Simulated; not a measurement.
# ScPd8, PBE: a self-consistent calculation at fixed positions

Program: an electronic-structure code (development build), plane waves with its own PAW datasets. The system is an isolated atom, molecule or cluster in a periodic box.

## Input

Lengths are in Å, energies in eV and positions fractional. Keys for the starting density, mixing and convergence are left out.

```yaml
crystal:
  lattice:
    - [13.348505, 0.0, 0.0]
    - [0.0, 13.676731, 0.0]
    - [0.0, 0.0, 12.951082]
  atoms:
    - { symbol: Sc, position: [0.501138212, 0.500609997, 0.499762592] }
    - { symbol: Pd, position: [0.406448161, 0.544149168, 0.684677609] }
    - { symbol: Pd, position: [0.496934408, 0.701407722, 0.529295039] }
    - { symbol: Pd, position: [0.305934341, 0.430570554, 0.493991716] }
    - { symbol: Pd, position: [0.395376722, 0.588335462, 0.339505942] }
    - { symbol: Pd, position: [0.604267816, 0.412794411, 0.664715111] }
    - { symbol: Pd, position: [0.694065659, 0.57086872, 0.505066388] }
    - { symbol: Pd, position: [0.502773833, 0.298592278, 0.471888485] }
    - { symbol: Pd, position: [0.595055953, 0.456206283, 0.315322391] }
kpoints:
  mp_grid: { grid: [1, 1, 1], shift: [0.0, 0.0, 0.0] }
magnetization:
  spin_polarized: false
scf:
  occupations: { method: fermi_dirac }
  lower_state_search: "off"
hamiltonian:
  pseudopotentials: { kind: paw }
  xc: pbe
basis:
  ecutwfc: 420
```

## Result

- Free energy: -57904.1777 eV per cell, -6433.7975 eV per atom (its zero depends on the PAW datasets)
- Energy extrapolated to zero smearing: -57904.0000 eV per cell
- Valence electrons: 155
- k-points at the start of the run: 1
- Spin: not polarised

Electrons near each atom are the smooth valence density's integral over a sphere (radii in Å: Sc 1.40, Pd 1.40). The spheres may overlap, only waves up to 11 Å⁻¹ are summed, and the values aren't ionic charges.

| Atom | Electrons |
|---|---|
| Sc 1 | 9.51 |
| Pd 2 | 16.95 |
| Pd 3 | 16.95 |
| Pd 4 | 16.95 |
| Pd 5 | 16.95 |
| Pd 6 | 16.94 |
| Pd 7 | 16.95 |
| Pd 8 | 16.94 |
| Pd 9 | 16.95 |

Long-wave Fourier components of the smooth valence density, as its integral over the cell times exp(-iG·r), in electrons:

| h k l | d, Å | Re | Im |
|---|---|---|---|
| 0 1 0 | 13.677 | -117 | 0.33 |
| 1 0 0 | 13.348 | -115 | 0.15 |
| 0 0 1 | 12.951 | -113 | 0.25 |
| 1 1 0 | 9.553 | 85.0 | -0.36 |
| 1 -1 0 | 9.553 | 79.0 | 0.06 |
| 0 1 1 | 9.404 | 80.3 | -0.61 |
| 0 1 -1 | 9.404 | 79.6 | -0.25 |
| 1 0 1 | 9.295 | 80.0 | -0.21 |
| 1 0 -1 | 9.295 | 82.6 | 0.52 |
| 1 1 1 | 7.688 | -47.5 | 0.46 |
| 1 1 -1 | 7.688 | -48.1 | -0.17 |
| 1 -1 1 | 7.688 | -59.7 | -0.17 |
| 1 -1 -1 | 7.688 | -56.3 | -0.65 |
| 0 2 0 | 6.838 | 46.5 | -0.43 |

This state isn't known to be the ground state.
